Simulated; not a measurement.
# Er3In3Ir3, BLYP: a self-consistent calculation at fixed positions

Program: an electronic-structure code (development build), plane waves with its own PAW datasets. The cell is a known structure type with other elements put in, at an estimated volume. It was generated, and needn't be a real material.

## Input

Lengths are in Å, energies in eV and positions fractional. Keys for the starting density, mixing and convergence are left out.

```yaml
crystal:
  lattice:
    - [7.455913, 0.0, 0.0]
    - [-3.727957, 6.457015, 0.0]
    - [0.0, 0.0, 3.834384]
  atoms:
    - { symbol: Er, position: [0.585, 0.0, 0.5] }
    - { symbol: Er, position: [0.415, 0.415, 0.5] }
    - { symbol: Er, position: [0.0, 0.585, 0.5] }
    - { symbol: In, position: [0.245, 0.0, 0.0] }
    - { symbol: In, position: [0.755, 0.755, 0.0] }
    - { symbol: In, position: [0.0, 0.245, 0.0] }
    - { symbol: Ir, position: [0.0, 0.0, 0.5] }
    - { symbol: Ir, position: [0.3333, 0.6667, 0.0] }
    - { symbol: Ir, position: [0.6667, 0.3333, 0.0] }
kpoints:
  mp_grid: { grid: [3, 3, 5], shift: [0.0, 0.0, 0.0] }
magnetization:
  spin_polarized: false
scf:
  occupations: { method: fermi_dirac, width: 0.018 }
  lower_state_search: "off"
hamiltonian:
  pseudopotentials: { kind: paw }
  xc: blyp
basis:
  ecutwfc: 420
```

## Result

- Free energy: -89054.1307 eV per cell, -9894.9034 eV per atom (its zero depends on the PAW datasets)
- Energy extrapolated to zero smearing: -89054.0750 eV per cell
- Valence electrons: 156
- k-points at the start of the run: 12
- Spin: not polarised

Electrons near each atom are the smooth valence density's integral over a sphere (radii in Å: Er 1.40, In 1.40, Ir 1.40). The spheres may overlap, only waves up to 11 Å⁻¹ are summed, and the values aren't ionic charges.

| Atom | Electrons |
|---|---|
| Er 1 | 20.12 |
| Er 2 | 20.12 |
| Er 3 | 20.12 |
| In 4 | 11.74 |
| In 5 | 11.74 |
| In 6 | 11.74 |
| Ir 7 | 16.26 |
| Ir 8 | 16.01 |
| Ir 9 | 16.01 |

Long-wave Fourier components of the smooth valence density, as its integral over the cell times exp(-iG·r), in electrons:

| h k l | d, Å | Re | Im |
|---|---|---|---|
| 1 0 0 | 6.457 | -2.21 | 0.00 |
| 0 1 0 | 6.457 | -2.21 | 0.00 |
| 1 -1 0 | 6.457 | -2.23 | 0.00 |
| 0 0 1 | 3.834 | -10.6 | 0.00 |
| 1 1 0 | 3.728 | 7.26 | 13.9 |
| 2 -1 0 | 3.728 | 7.26 | -13.9 |
| 1 -2 0 | 3.728 | 7.26 | 13.9 |
| 0 1 1 | 3.297 | -2.10 | 0.00 |
| 0 1 -1 | 3.297 | -2.10 | 0.00 |
| 1 0 1 | 3.297 | -2.10 | 0.00 |
| 1 0 -1 | 3.297 | -2.10 | 0.00 |
| 1 -1 1 | 3.297 | -2.11 | 0.00 |
| 1 -1 -1 | 3.297 | -2.11 | 0.00 |
| 2 0 0 | 3.228 | 21.9 | 0.00 |

A later search on this cell and these settings reached a state 1.3 meV per atom lower, so the state above isn't the ground state.
